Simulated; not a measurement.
# Ti2Sb2, LDA: a self-consistent calculation at fixed positions

Program: an electronic-structure code (development build), plane waves with its own PAW datasets. The cell is a slab in vacuum. It was generated, and needn't be a real material.

## Input

Lengths are in Å, energies in eV and positions fractional. Keys for the starting density, mixing and convergence are left out.

```yaml
crystal:
  lattice:
    - [6.383286, 0.0, 0.0]
    - [0.075566, 4.248146, 0.0]
    - [0.0, 0.0, 19.47499098]
  atoms:
    - { symbol: Ti, position: [0.241351, 0.379912, 0.4364572] }
    - { symbol: Ti, position: [0.728109, 0.915962, 0.4896204] }
    - { symbol: Sb, position: [0.984221, 0.3729, 0.5635428] }
    - { symbol: Sb, position: [0.48887, 0.435732, 0.55738097] }
kpoints:
  mp_grid: { grid: [3, 4, 1], shift: [0.5, 0.0, 0.0] }
magnetization:
  spin_polarized: false
scf:
  occupations: { method: fermi_dirac }
  lower_state_search: "off"
hamiltonian:
  pseudopotentials: { kind: paw }
  xc: lda
efield:
  axis: 3
  dipole_correction: true
basis:
  ecutwfc: 420
```

## Result

- Free energy: -17566.4126 eV per cell, -4391.6031 eV per atom (its zero depends on the PAW datasets)
- Energy extrapolated to zero smearing: -17566.2299 eV per cell
- Valence electrons: 54
- k-points at the start of the run: 7
- Spin: not polarised

Electrons near each atom are the smooth valence density's integral over a sphere (radii in Å: Ti 1.40, Sb 1.40). The spheres may overlap, only waves up to 11 Å⁻¹ are summed, and the values aren't ionic charges.

| Atom | Electrons |
|---|---|
| Ti 1 | 10.44 |
| Ti 2 | 10.48 |
| Sb 3 | 13.03 |
| Sb 4 | 13.08 |

Long-wave Fourier components of the smooth valence density, as its integral over the cell times exp(-iG·r), in electrons:

| h k l | d, Å | Re | Im |
|---|---|---|---|
| 0 0 1 | 19.475 | -50.1 | 5.66 |
| 0 0 2 | 9.738 | 39.6 | -9.98 |
| 0 0 3 | 6.492 | -25.3 | 12.1 |
| 1 0 0 | 6.382 | -0.92 | 0.34 |
| 1 0 1 | 6.065 | -2.34 | -0.70 |
| 1 0 -1 | 6.065 | 4.59 | -1.38 |
| 1 0 2 | 5.338 | 4.42 | 2.47 |
| 1 0 -2 | 5.338 | -7.73 | 3.43 |
| 0 0 4 | 4.869 | 10.6 | -11.8 |
| 1 0 3 | 4.551 | -4.96 | -5.21 |
| 1 0 -3 | 4.551 | 9.55 | -5.86 |
| 0 1 0 | 4.248 | -16.8 | -14.0 |
| 0 1 1 | 4.151 | 17.5 | 7.86 |
| 0 1 -1 | 4.151 | 12.3 | 17.1 |

This state isn't known to be the ground state.
